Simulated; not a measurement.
# Ge4Nd4In2, PBE: a self-consistent calculation at fixed positions

Program: an electronic-structure code (development build), plane waves with its own PAW datasets. The cell is strained, with displaced atoms. It was generated, and needn't be a real material.

## Input

Lengths are in Å, energies in eV and positions fractional. Keys for the starting density, mixing and convergence are left out.

```yaml
crystal:
  lattice:
    - [7.62557, -0.00063, -0.008854]
    - [-0.00063, 7.661868, -0.006527]
    - [-0.005108, -0.003766, 4.388768]
  atoms:
    - { symbol: Ge, position: [0.395159, 0.875153, 0.947089] }
    - { symbol: Ge, position: [0.123874, 0.386071, 0.04494] }
    - { symbol: Ge, position: [0.612028, 0.133481, 0.015827] }
    - { symbol: Ge, position: [0.911831, 0.59713, 0.014829] }
    - { symbol: Nd, position: [0.198054, 0.695438, 0.503151] }
    - { symbol: Nd, position: [0.339118, 0.2043, 0.517494] }
    - { symbol: Nd, position: [0.813801, 0.32437, 0.488291] }
    - { symbol: Nd, position: [0.674633, 0.833479, 0.506859] }
    - { symbol: In, position: [0.982472, 0.994784, 0.005505] }
    - { symbol: In, position: [0.514225, 0.499128, 0.997697] }
kpoints:
  mp_grid: { grid: [3, 3, 4], shift: [0.0, 0.5, 0.5] }
magnetization:
  spin_polarized: false
scf:
  occupations: { method: fermi_dirac }
  lower_state_search: "off"
hamiltonian:
  pseudopotentials: { kind: paw }
  xc: pbe
basis:
  ecutwfc: 420
```

## Result

- Free energy: -57699.4115 eV per cell, -5769.9411 eV per atom (its zero depends on the PAW datasets)
- Energy extrapolated to zero smearing: -57698.1687 eV per cell
- Valence electrons: 138
- k-points at the start of the run: 18
- Spin: not polarised

Electrons near each atom are the smooth valence density's integral over a sphere (radii in Å: Ge 1.40, Nd 1.40, In 1.40). The spheres may overlap, only waves up to 11 Å⁻¹ are summed, and the values aren't ionic charges.

| Atom | Electrons |
|---|---|
| Ge 1 | 13.04 |
| Ge 2 | 13.08 |
| Ge 3 | 13.05 |
| Ge 4 | 13.05 |
| Nd 5 | 11.53 |
| Nd 6 | 11.53 |
| Nd 7 | 11.54 |
| Nd 8 | 11.51 |
| In 9 | 11.40 |
| In 10 | 11.46 |

Long-wave Fourier components of the smooth valence density, as its integral over the cell times exp(-iG·r), in electrons:

| h k l | d, Å | Re | Im |
|---|---|---|---|
| 0 1 0 | 7.662 | -2.64 | -1.80 |
| 1 0 0 | 7.626 | -3.28 | 0.69 |
| 1 -1 0 | 5.405 | -17.3 | 1.10 |
| 1 1 0 | 5.404 | -10.8 | 4.09 |
| 0 0 1 | 4.389 | 26.9 | -0.93 |
| 0 2 0 | 3.831 | -0.58 | 5.54 |
| 2 0 0 | 3.813 | 6.26 | 0.70 |
| 0 1 -1 | 3.811 | 2.67 | -6.06 |
| 1 0 -1 | 3.808 | 0.06 | 7.04 |
| 0 1 1 | 3.805 | -7.16 | 4.31 |
| 1 0 1 | 3.800 | 5.10 | -5.65 |
| 1 -2 0 | 3.424 | 0.34 | 6.17 |
| 1 2 0 | 3.423 | 12.4 | 4.47 |
| 2 -1 0 | 3.414 | 6.31 | -0.04 |

This state isn't known to be the ground state.
